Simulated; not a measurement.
# Cr2Se2, r2SCAN +U: a self-consistent calculation at fixed positions

Program: an electronic-structure code (development build), plane waves with its own PAW datasets. The cell is a known structure type with other elements put in, at an estimated volume. It was generated, and needn't be a real material.

## Input

Lengths are in Å, energies in eV and positions fractional. Keys for the starting density, mixing and convergence are left out.

```yaml
crystal:
  lattice:
    - [5.48268964, 2.74134482, 2.74134482]
    - [2.74134482, 5.48268964, 2.74134482]
    - [2.74134482, 2.74134482, 5.48268964]
  atoms:
    - { symbol: Cr, position: [0.0, 0.0, 0.0], spin: 4.0 }
    - { symbol: Cr, position: [0.5, 0.5, 0.5], spin: 4.0 }
    - { symbol: Se, position: [0.25, 0.25, 0.25] }
    - { symbol: Se, position: [0.75, 0.75, 0.75] }
kpoints:
  mp_grid: { grid: [5, 5, 5], shift: [0.5, 0.5, 0.5] }
magnetization:
  spin_polarized: true
scf:
  occupations: { method: gaussian, width: 0.0161 }
hamiltonian:
  pseudopotentials: { kind: paw }
  xc: r2scan
  hubbard:
    projectors: all-electron-ortho-atomic
    sites: [{ species: Cr, l: d, u_eff: 4.62 }]
basis:
  ecutwfc: 500
```

## Result

- Free energy: -17721.2656 eV per cell, -4430.3164 eV per atom (its zero depends on the PAW datasets)
- Energy extrapolated to zero smearing: -17721.2656 eV per cell
- Valence electrons: 60
- k-points at the start of the run: 19
- Spin: collinear
- Total spin moment of the cell: about 8.0 μB

Electrons near each atom are the smooth valence density's integral over a sphere (radii in Å: Cr 1.40, Se 1.40). The spheres may overlap, only waves up to 11 Å⁻¹ are summed, and the values aren't ionic charges. The spin moments are the program's own, from other spheres that don't overlap.

| Atom | Electrons | Spin moment, μB |
|---|---|---|
| Cr 1 | 12.89 | 3.99 |
| Cr 2 | 12.89 | 3.99 |
| Se 3 | 15.13 | -0.34 |
| Se 4 | 15.13 | -0.34 |

Long-wave Fourier components of the smooth valence density, as the integral over the cell of the density times exp(-iG·r), in electrons:

| h k l | d, Å | Re | Im |
|---|---|---|---|
| 0 1 1 | 3.165 | -3.15 | 0.00 |
| 1 1 0 | 3.165 | -3.15 | 0.00 |
| 1 0 1 | 3.165 | -3.15 | 0.00 |
| 2 2 2 | 3.165 | -3.14 | 0.00 |
| 1 1 2 | 2.741 | 38.2 | 0.00 |
| 2 1 1 | 2.741 | 38.2 | 0.00 |
| 1 2 1 | 2.741 | 38.2 | 0.00 |
| 1 0 -1 | 1.938 | 28.1 | 0.00 |
| 2 3 3 | 1.938 | 28.1 | 0.00 |
| 3 2 3 | 1.938 | 28.1 | 0.00 |
| 0 1 -1 | 1.938 | 28.1 | 0.00 |
| 1 -1 0 | 1.938 | 28.1 | 0.00 |
| 3 3 2 | 1.938 | 28.1 | 0.00 |
| 0 0 2 | 1.653 | -1.88 | 0.00 |

This state isn't known to be the ground state.
